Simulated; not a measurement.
# CrSn3Pr2Li2, a composed functional: a self-consistent calculation at fixed positions

Program: an electronic-structure code (development build), plane waves with its own PAW datasets. The cell is a crystal's, with a point defect. It was generated, and needn't be a real material.

## Input

Lengths are in Å, energies in eV and positions fractional. Keys for the starting density, mixing and convergence are left out.

```yaml
crystal:
  lattice:
    - [4.239737, -0.026233, 0.044676]
    - [2.173184, -9.185719, -0.221403]
    - [-0.04547, -0.12206, -3.996507]
  atoms:
    - { symbol: Cr, position: [0.416531, 0.083414, 0.730915] }
    - { symbol: Sn, position: [0.574931, 0.909305, 0.250638] }
    - { symbol: Pr, position: [0.098742, 0.800346, 0.710638] }
    - { symbol: Pr, position: [0.904691, 0.198398, 0.230243] }
    - { symbol: Sn, position: [0.800427, 0.515148, 0.750737] }
    - { symbol: Sn, position: [0.200442, 0.499212, 0.257562] }
    - { symbol: Li, position: [0.307865, 0.357383, 0.753412] }
    - { symbol: Li, position: [0.722711, 0.613976, 0.265942] }
kpoints:
  mp_grid: { grid: [5, 2, 5], shift: [0.5, 0.0, 0.5] }
magnetization:
  spin_polarized: false
scf:
  occupations: { method: fermi_dirac }
  lower_state_search: "off"
hamiltonian:
  pseudopotentials: { kind: paw }
  xc: { exchange: { b88: 0.45, rpbe: 0.55 }, correlation: lyp }
basis:
  ecutwfc: 420
```

## Result

- Free energy: -35782.5942 eV per cell, -4472.8243 eV per atom (its zero depends on the PAW datasets)
- Energy extrapolated to zero smearing: -35782.1872 eV per cell
- Valence electrons: 88
- k-points at the start of the run: 26
- Spin: not polarised

Electrons near each atom are the smooth valence density's integral over a sphere (radii in Å: Cr 1.40, Sn 1.40, Pr 1.40, Li 1.40). The spheres may overlap, only waves up to 11 Å⁻¹ are summed, and the values aren't ionic charges.

| Atom | Electrons |
|---|---|
| Cr 1 | 13.35 |
| Sn 2 | 12.66 |
| Pr 3 | 10.55 |
| Pr 4 | 10.49 |
| Sn 5 | 12.79 |
| Sn 6 | 12.78 |
| Li 7 | 3.55 |
| Li 8 | 4.27 |

Long-wave Fourier components of the smooth valence density, as its integral over the cell times exp(-iG·r), in electrons:

| h k l | d, Å | Re | Im |
|---|---|---|---|
| 0 1 0 | 9.160 | 0.02 | 1.23 |
| 0 2 0 | 4.580 | 17.5 | -2.33 |
| 1 1 0 | 4.141 | -18.3 | -0.75 |
| 1 0 0 | 4.118 | -0.51 | -0.97 |
| 0 0 1 | 3.991 | -2.95 | 0.71 |
| 0 1 1 | 3.738 | -1.79 | -0.88 |
| 0 1 -1 | 3.584 | -0.22 | -3.34 |
| 1 2 0 | 3.503 | -9.07 | -0.95 |
| 1 -1 0 | 3.461 | -14.7 | -1.82 |
| 0 2 1 | 3.098 | 6.52 | 0.37 |
| 0 3 0 | 3.053 | -24.0 | 1.67 |
| 0 2 -1 | 2.927 | -7.24 | -0.54 |
| 1 0 -1 | 2.917 | -2.14 | 3.10 |
| 1 1 -1 | 2.887 | -3.95 | 0.60 |

This state isn't known to be the ground state.
